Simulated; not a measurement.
# Gd4Al8Si7F, a composed functional: a self-consistent calculation at fixed positions

Program: an electronic-structure code (development build), plane waves with its own PAW datasets. The cell is a crystal's, with a point defect. It was generated, and needn't be a real material.

## Input

Lengths are in Å, energies in eV and positions fractional. Keys for the starting density, mixing and convergence are left out.

```yaml
crystal:
  lattice:
    - [4.400996, 7.525891, -0.293875]
    - [-3.934715, 7.256684, -0.30855]
    - [0.011636, -0.275785, 6.434208]
  atoms:
    - { symbol: Gd, position: [0.016415, 0.967068, 0.00174] }
    - { symbol: Gd, position: [0.001089, 0.485308, 0.950489] }
    - { symbol: Gd, position: [0.48349, 0.023504, 0.990904] }
    - { symbol: Gd, position: [0.49952, 0.496614, 0.953591] }
    - { symbol: Al, position: [0.132981, 0.177906, 0.608338] }
    - { symbol: Al, position: [0.185699, 0.624266, 0.643327] }
    - { symbol: Al, position: [0.659948, 0.168135, 0.627875] }
    - { symbol: Al, position: [0.645431, 0.662451, 0.616962] }
    - { symbol: Al, position: [0.324069, 0.359359, 0.350069] }
    - { symbol: Al, position: [0.318869, 0.828176, 0.320366] }
    - { symbol: Al, position: [0.817461, 0.321401, 0.352177] }
    - { symbol: Al, position: [0.85327, 0.836269, 0.354634] }
    - { symbol: Si, position: [0.138637, 0.190606, 0.255142] }
    - { symbol: Si, position: [0.166667, 0.65438, 0.264711] }
    - { symbol: Si, position: [0.679951, 0.153165, 0.292249] }
    - { symbol: Si, position: [0.656037, 0.663558, 0.290415] }
    - { symbol: F, position: [0.377489, 0.258122, 0.743203] }
    - { symbol: Si, position: [0.346815, 0.809726, 0.778314] }
    - { symbol: Si, position: [0.791951, 0.380729, 0.759052] }
    - { symbol: Si, position: [0.804066, 0.836697, 0.727453] }
kpoints:
  mp_grid: { grid: [3, 3, 3], shift: [0.5, 0.5, 0.0] }
magnetization:
  spin_polarized: false
scf:
  occupations: { method: fermi_dirac }
  lower_state_search: "off"
hamiltonian:
  pseudopotentials: { kind: paw }
  xc: { exchange: rpw86, correlation: pbe }
basis:
  ecutwfc: 420
```

## Result

- Free energy: -47291.8893 eV per cell, -2364.5945 eV per atom (its zero depends on the PAW datasets)
- Energy extrapolated to zero smearing: -47291.0663 eV per cell
- Valence electrons: 131
- k-points at the start of the run: 14
- Spin: not polarised

Electrons near each atom are the smooth valence density's integral over a sphere (radii in Å: Gd 1.40, Al 1.40, Si 1.40, F 0.96). The spheres may overlap, only waves up to 11 Å⁻¹ are summed, and the values aren't ionic charges.

| Atom | Electrons |
|---|---|
| Gd 1 | 15.91 |
| Gd 2 | 15.95 |
| Gd 3 | 15.87 |
| Gd 4 | 16.05 |
| Al 5 | 2.10 |
| Al 6 | 2.12 |
| Al 7 | 2.35 |
| Al 8 | 2.69 |
| Al 9 | 2.25 |
| Al 10 | 2.14 |
| Al 11 | 2.36 |
| Al 12 | 2.31 |
| Si 13 | 3.54 |
| Si 14 | 3.77 |
| Si 15 | 3.81 |
| Si 16 | 3.61 |
| F 17 | 6.67 |
| Si 18 | 3.50 |
| Si 19 | 3.71 |
| Si 20 | 3.50 |

Long-wave Fourier components of the smooth valence density, as its integral over the cell times exp(-iG·r), in electrons:

| h k l | d, Å | Re | Im |
|---|---|---|---|
| 1 0 0 | 7.452 | -4.05 | -4.39 |
| 1 1 0 | 7.360 | -1.66 | 3.70 |
| 0 1 0 | 7.054 | -1.71 | -4.39 |
| 0 0 1 | 6.418 | 48.3 | 12.6 |
| 1 1 -1 | 5.051 | 2.53 | 4.92 |
| 1 0 -1 | 4.951 | -1.45 | 1.23 |
| 0 1 -1 | 4.861 | -3.02 | 7.88 |
| 1 0 1 | 4.779 | 1.77 | -10.4 |
| 1 1 1 | 4.648 | -1.72 | -4.89 |
| 0 1 1 | 4.641 | 5.51 | -7.67 |
| 2 1 0 | 4.351 | 4.00 | -0.80 |
| 1 -1 0 | 4.162 | 2.38 | -8.25 |
| 1 2 0 | 4.113 | 2.12 | 12.7 |
| 2 0 0 | 3.726 | 38.4 | 2.61 |

This state isn't known to be the ground state.
